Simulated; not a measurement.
# GeSrP2O8, a composed functional: a self-consistent calculation at fixed positions

Program: an electronic-structure code (development build), plane waves with its own PAW datasets. The cell is a slab in vacuum. It was generated, and needn't be a real material.

## Input

Lengths are in Å, energies in eV and positions fractional. Keys for the starting density, mixing and convergence are left out.

```yaml
crystal:
  lattice:
    - [4.597895, 0.0, 0.0]
    - [0.070084, -7.829012, 0.0]
    - [0.0, 0.0, 20.01295322]
  atoms:
    - { symbol: Ge, position: [0.215459, 0.029168, 0.50627089] }
    - { symbol: Sr, position: [0.21084, 0.528841, 0.49676206] }
    - { symbol: P, position: [0.77429, 0.829468, 0.57527508] }
    - { symbol: P, position: [0.677492, 0.215995, 0.42472492] }
    - { symbol: O, position: [0.550121, 0.978888, 0.54609829] }
    - { symbol: O, position: [0.880623, 0.095641, 0.45127876] }
    - { symbol: O, position: [0.702693, 0.646293, 0.56723567] }
    - { symbol: O, position: [0.763759, 0.419902, 0.43470845] }
    - { symbol: O, position: [0.045375, 0.852931, 0.54510439] }
    - { symbol: O, position: [0.096807, 0.230701, 0.55545758] }
    - { symbol: O, position: [0.378513, 0.196865, 0.45155517] }
    - { symbol: O, position: [0.340826, 0.833115, 0.43909824] }
kpoints:
  mp_grid: { grid: [4, 3, 1], shift: [0.5, 0.5, 0.0] }
magnetization:
  spin_polarized: false
scf:
  occupations: { method: fermi_dirac }
  lower_state_search: "off"
hamiltonian:
  pseudopotentials: { kind: paw }
  xc:
    exchange: { pbe: { weight: 1.0, kappa: 0.526, mu: 0.1765 } }
    correlation: pbesol
efield:
  axis: 3
  dipole_correction: true
basis:
  ecutwfc: 420
```

## Result

- Free energy: -13802.7602 eV per cell, -1150.2300 eV per atom (its zero depends on the PAW datasets)
- Energy extrapolated to zero smearing: -13802.6806 eV per cell
- Valence electrons: 82
- k-points at the start of the run: 6
- Spin: not polarised

Electrons near each atom are the smooth valence density's integral over a sphere (radii in Å: Ge 1.40, Sr 1.40, P 1.39, O 0.95). The spheres may overlap, only waves up to 11 Å⁻¹ are summed, and the values aren't ionic charges.

| Atom | Electrons |
|---|---|
| Ge 1 | 14.52 |
| Sr 2 | 7.93 |
| P 3 | 8.77 |
| P 4 | 8.58 |
| O 5 | 5.82 |
| O 6 | 5.99 |
| O 7 | 5.85 |
| O 8 | 5.66 |
| O 9 | 6.12 |
| O 10 | 5.47 |
| O 11 | 5.96 |
| O 12 | 5.39 |

Long-wave Fourier components of the smooth valence density, as the integral over the cell of the density times exp(-iG·r), in electrons:

| h k l | d, Å | Re | Im |
|---|---|---|---|
| 0 0 1 | 20.013 | -77.1 | 0.00 |
| 0 0 2 | 10.007 | 63.6 | -0.09 |
| 0 1 0 | 7.829 | 18.0 | -3.53 |
| 0 1 1 | 7.291 | -23.6 | 4.95 |
| 0 1 -1 | 7.291 | -11.1 | 2.01 |
| 0 0 3 | 6.671 | -44.8 | 0.34 |
| 0 1 2 | 6.166 | 26.6 | -6.03 |
| 0 1 -2 | 6.166 | 4.66 | -0.57 |
| 0 1 3 | 5.078 | -26.4 | 6.63 |
| 0 1 -3 | 5.078 | 0.13 | -0.67 |
| 0 0 4 | 5.003 | 24.8 | -0.80 |
| 1 0 0 | 4.598 | 3.70 | -9.04 |
| 1 0 1 | 4.481 | -4.33 | 12.5 |
| 1 0 -1 | 4.481 | -3.29 | 7.46 |

This state isn't known to be the ground state.
